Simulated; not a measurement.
# Ag2Sn2Dy2, a composed functional: a self-consistent calculation at fixed positions

Program: an electronic-structure code (development build), plane waves with its own PAW datasets. The cell is strained, with displaced atoms. It was generated, and needn't be a real material.

## Input

Lengths are in Å, energies in eV and positions fractional. Keys for the starting density, mixing and convergence are left out.

```yaml
crystal:
  lattice:
    - [4.761768, 0.026315, -0.114706]
    - [-2.358095, 4.088163, 0.001954]
    - [-0.179885, -0.100317, 7.507763]
  atoms:
    - { symbol: Ag, position: [0.644592, 0.353615, 0.322555] }
    - { symbol: Ag, position: [0.363826, 0.682867, 0.809826] }
    - { symbol: Sn, position: [0.622605, 0.294054, 0.716067] }
    - { symbol: Sn, position: [0.30945, 0.680315, 0.226655] }
    - { symbol: Dy, position: [0.037477, 0.002608, 0.012338] }
    - { symbol: Dy, position: [0.993734, 0.025013, 0.515718] }
kpoints:
  mp_grid: { grid: [4, 5, 3], shift: [0.0, 0.0, 0.5] }
magnetization:
  spin_polarized: false
scf:
  occupations: { method: fermi_dirac }
  lower_state_search: "off"
hamiltonian:
  pseudopotentials: { kind: paw }
  xc:
    exchange: { pbe: { weight: 1.0, kappa: 0.595, mu: 0.1325 } }
    correlation: { pbe: { weight: 1.0, beta: 0.0747 } }
basis:
  ecutwfc: 420
```

## Result

- Free energy: -47890.9751 eV per cell, -7981.8292 eV per atom (its zero depends on the PAW datasets)
- Energy extrapolated to zero smearing: -47890.1629 eV per cell
- Valence electrons: 106
- k-points at the start of the run: 31
- Spin: not polarised

Electrons near each atom are the smooth valence density's integral over a sphere (radii in Å: Ag 1.40, Sn 1.40, Dy 1.40). The spheres may overlap, only waves up to 11 Å⁻¹ are summed, and the values aren't ionic charges.

| Atom | Electrons |
|---|---|
| Ag 1 | 18.14 |
| Ag 2 | 18.15 |
| Sn 3 | 12.39 |
| Sn 4 | 12.34 |
| Dy 5 | 17.86 |
| Dy 6 | 17.87 |

Long-wave Fourier components of the smooth valence density, as the integral over the cell of the density times exp(-iG·r), in electrons:

| h k l | d, Å | Re | Im |
|---|---|---|---|
| 0 0 1 | 7.499 | -2.09 | 0.81 |
| 1 0 0 | 4.133 | -0.37 | -4.89 |
| 0 1 0 | 4.100 | 7.67 | -1.44 |
| 1 -1 0 | 4.097 | 7.55 | -2.85 |
| 0 0 2 | 3.750 | -8.90 | 9.39 |
| 1 0 -1 | 3.707 | -3.55 | -11.9 |
| 1 -1 -1 | 3.639 | 9.30 | 7.65 |
| 0 1 -1 | 3.638 | 6.44 | 10.9 |
| 0 1 1 | 3.558 | -2.84 | 18.8 |
| 1 -1 1 | 3.554 | -10.6 | 7.66 |
| 1 0 1 | 3.539 | 5.57 | -18.9 |
| 1 0 -2 | 2.856 | 43.4 | 12.9 |
| 1 -1 -2 | 2.805 | 36.4 | 6.59 |
| 0 1 -2 | 2.804 | 37.9 | 7.33 |

This state isn't known to be the ground state. Spin polarisation was switched off, and a magnetic state may lie much lower.
